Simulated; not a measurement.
# Bi2Na6, a composed functional: a self-consistent calculation at fixed positions

Program: an electronic-structure code (development build), plane waves with its own PAW datasets. The cell is a known structure type with other elements put in, at an estimated volume, with no exact symmetry. It was generated, and needn't be a real material.

## Input

Lengths are in Å, energies in eV and positions fractional. Keys for the starting density, mixing and convergence are left out.

```yaml
crystal:
  lattice:
    - [5.36905461, -0.0958692, -0.06404975]
    - [-2.76755278, 4.79755968, 0.00646087]
    - [-0.1135097, -0.05231411, 9.9416649]
  atoms:
    - { symbol: Bi, position: [0.335757, 0.626094, 0.243358] }
    - { symbol: Bi, position: [0.704339, 0.358721, 0.758142] }
    - { symbol: Na, position: [0.002884, 0.020449, 0.276722] }
    - { symbol: Na, position: [0.018178, 0.018752, 0.725828] }
    - { symbol: Na, position: [0.296874, 0.659648, 0.585686] }
    - { symbol: Na, position: [0.661433, 0.347498, 0.100885] }
    - { symbol: Na, position: [0.375979, 0.682272, 0.929763] }
    - { symbol: Na, position: [0.690325, 0.369429, 0.431474] }
kpoints:
  mp_grid: { grid: [4, 4, 2], shift: [0.0, 0.0, 0.5] }
magnetization:
  spin_polarized: false
scf:
  occupations: { method: fermi_dirac, width: 0.014 }
  lower_state_search: "off"
hamiltonian:
  pseudopotentials: { kind: paw }
  xc: { exchange: slater, correlation: pbe }
basis:
  ecutwfc: 420
```

## Result

- Free energy: -32707.6861 eV per cell, -4088.4608 eV per atom (its zero depends on the PAW datasets)
- Energy extrapolated to zero smearing: -32707.6861 eV per cell
- Valence electrons: 84
- k-points at the start of the run: 16
- Spin: not polarised

Electrons near each atom are the smooth valence density's integral over a sphere (radii in Å: Bi 1.40, Na 1.40). The spheres may overlap, only waves up to 11 Å⁻¹ are summed, and the values aren't ionic charges.

| Atom | Electrons |
|---|---|
| Bi 1 | 12.91 |
| Bi 2 | 12.89 |
| Na 3 | 8.31 |
| Na 4 | 8.29 |
| Na 5 | 8.24 |
| Na 6 | 8.24 |
| Na 7 | 8.23 |
| Na 8 | 8.24 |

Long-wave Fourier components of the smooth valence density, as its integral over the cell times exp(-iG·r), in electrons:

| h k l | d, Å | Re | Im |
|---|---|---|---|
| 0 0 1 | 9.939 | -1.92 | -0.58 |
| 0 0 2 | 4.970 | -22.3 | -1.92 |
| 0 1 0 | 4.747 | -17.0 | -1.06 |
| 1 -1 0 | 4.744 | -8.01 | 1.58 |
| 1 0 0 | 4.602 | -8.23 | 1.04 |
| 1 -1 -1 | 4.307 | -7.72 | 5.76 |
| 0 1 -1 | 4.303 | -5.08 | -1.13 |
| 0 1 1 | 4.265 | 2.69 | 3.07 |
| 1 -1 1 | 4.256 | 6.87 | -1.95 |
| 1 0 -1 | 4.217 | -0.20 | -2.08 |
| 1 0 1 | 4.136 | -12.2 | 2.95 |
| 1 -1 -2 | 3.458 | -11.8 | -3.74 |
| 0 1 -2 | 3.452 | -9.05 | 2.53 |
| 1 0 -2 | 3.421 | -9.89 | -0.16 |

This state isn't known to be the ground state.
